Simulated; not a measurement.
# DySi2Pt2, a composed functional: a self-consistent calculation at fixed positions

Program: an electronic-structure code (development build), plane waves with its own PAW datasets. The cell is a known structure type with other elements put in, then strained and with its atoms displaced. It was generated, and needn't be a real material.

## Input

Lengths are in Å, energies in eV and positions fractional. Keys for the starting density, mixing and convergence are left out.

```yaml
crystal:
  lattice:
    - [0.01781, 4.180421, -0.013791]
    - [4.1377, 0.01781, -0.044584]
    - [2.130335, 2.115379, -4.897826]
  atoms:
    - { symbol: Dy, position: [0.997499, 0.981122, 0.99601] }
    - { symbol: Si, position: [0.381814, 0.362621, 0.239772] }
    - { symbol: Si, position: [0.631548, 0.627791, 0.746022] }
    - { symbol: Pt, position: [0.757462, 0.243121, 0.501412] }
    - { symbol: Pt, position: [0.260754, 0.747481, 0.502119] }
kpoints:
  mp_grid: { grid: [5, 5, 4], shift: [0.0, 0.5, 0.0] }
magnetization:
  spin_polarized: false
scf:
  occupations: { method: gaussian, width: 0.0249 }
  lower_state_search: "off"
hamiltonian:
  pseudopotentials: { kind: paw }
  xc: { exchange: pbe, correlation: vwn5 }
basis:
  ecutwfc: 420
```

## Result

- Free energy: -37213.3084 eV per cell, -7442.6617 eV per atom (its zero depends on the PAW datasets)
- Energy extrapolated to zero smearing: -37213.3036 eV per cell
- Valence electrons: 64
- k-points at the start of the run: 51
- Spin: not polarised

Electrons near each atom are the smooth valence density's integral over a sphere (radii in Å: Dy 1.40, Si 1.40, Pt 1.40). The spheres may overlap, only waves up to 11 Å⁻¹ are summed, and the values aren't ionic charges.

| Atom | Electrons |
|---|---|
| Dy 1 | 17.94 |
| Si 2 | 3.91 |
| Si 3 | 4.04 |
| Pt 4 | 17.36 |
| Pt 5 | 17.36 |

Long-wave Fourier components of the smooth valence density, as its integral over the cell times exp(-iG·r), in electrons:

| h k l | d, Å | Re | Im |
|---|---|---|---|
| 0 0 1 | 4.868 | -13.0 | 0.75 |
| 1 0 1 | 3.850 | 12.4 | 0.58 |
| 0 1 1 | 3.837 | 11.3 | 1.91 |
| 1 0 0 | 3.832 | 11.8 | 0.37 |
| 0 1 0 | 3.778 | 12.4 | 1.68 |
| 1 1 1 | 2.953 | -7.01 | 2.92 |
| 1 -1 0 | 2.928 | -6.83 | 0.43 |
| 0 1 2 | 2.580 | 12.3 | 2.00 |
| 1 0 2 | 2.571 | 11.8 | 0.81 |
| 1 0 -1 | 2.555 | 12.2 | -0.18 |
| 1 1 2 | 2.547 | 29.4 | 1.13 |
| 0 1 -1 | 2.527 | 11.7 | 1.01 |
| 1 -1 -1 | 2.521 | 29.1 | -2.79 |
| 1 1 0 | 2.503 | 28.7 | 0.96 |

This state isn't known to be the ground state.
